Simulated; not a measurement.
# Si2Mo6, PBE: a self-consistent calculation at fixed positions

Program: an electronic-structure code (development build), plane waves with its own PAW datasets. The cell matches entry 1538778 of the Crystallography Open Database, at 0.975 times its volume per atom.

## Input

Lengths are in Å, energies in eV and positions fractional. Keys for the starting density, mixing and convergence are left out.

```yaml
crystal:
  lattice:
    - [4.845639, 0.0, 0.0]
    - [0.0, 4.845639, 0.0]
    - [0.0, 0.0, 4.845639]
  atoms:
    - { symbol: Si, position: [0.0, 0.0, 0.0] }
    - { symbol: Si, position: [0.5, 0.5, 0.5] }
    - { symbol: Mo, position: [0.25, 0.0, 0.5] }
    - { symbol: Mo, position: [0.5, 0.75, 0.0] }
    - { symbol: Mo, position: [0.75, 0.0, 0.5] }
    - { symbol: Mo, position: [0.5, 0.25, 0.0] }
    - { symbol: Mo, position: [0.0, 0.5, 0.75] }
    - { symbol: Mo, position: [0.0, 0.5, 0.25] }
kpoints:
  mp_grid: { grid: [4, 4, 4], shift: [0.5, 0.5, 0.5] }
magnetization:
  spin_polarized: false
scf:
  occupations: { method: fermi_dirac }
  lower_state_search: "off"
hamiltonian:
  pseudopotentials: { kind: paw }
  xc: pbe
basis:
  ecutwfc: 420
```

## Result

- Free energy: -31010.3566 eV per cell, -3876.2946 eV per atom (its zero depends on the PAW datasets)
- Energy extrapolated to zero smearing: -31010.3037 eV per cell
- Valence electrons: 92
- k-points at the start of the run: 4
- Spin: not polarised

Electrons near each atom are the smooth valence density's integral over a sphere (radii in Å: Si 1.40, Mo 1.40). The spheres may overlap, only waves up to 11 Å⁻¹ are summed, and the values aren't ionic charges.

| Atom | Electrons |
|---|---|
| Si 1 | 3.85 |
| Si 2 | 3.85 |
| Mo 3 | 13.10 |
| Mo 4 | 13.10 |
| Mo 5 | 13.10 |
| Mo 6 | 13.10 |
| Mo 7 | 13.10 |
| Mo 8 | 13.10 |

Long-wave Fourier components of the smooth valence density, as its integral over the cell times exp(-iG·r), in electrons:

| h k l | d, Å | Re | Im |
|---|---|---|---|
| 0 1 1 | 3.426 | -14.6 | 0.00 |
| 0 1 -1 | 3.426 | -14.6 | 0.00 |
| 1 0 1 | 3.426 | -14.6 | 0.00 |
| 1 0 -1 | 3.426 | -14.6 | 0.00 |
| 1 1 0 | 3.426 | -14.6 | 0.00 |
| 1 -1 0 | 3.426 | -14.6 | 0.00 |
| 0 0 2 | 2.423 | 12.9 | 0.00 |
| 0 2 0 | 2.423 | 12.9 | 0.00 |
| 2 0 0 | 2.423 | 12.9 | 0.00 |
| 0 1 2 | 2.167 | 19.9 | 0.00 |
| 0 1 -2 | 2.167 | 19.9 | 0.00 |
| 0 2 1 | 2.167 | -19.9 | 0.00 |
| 0 2 -1 | 2.167 | -19.9 | 0.00 |
| 1 0 2 | 2.167 | -19.9 | 0.00 |

This state isn't known to be the ground state.
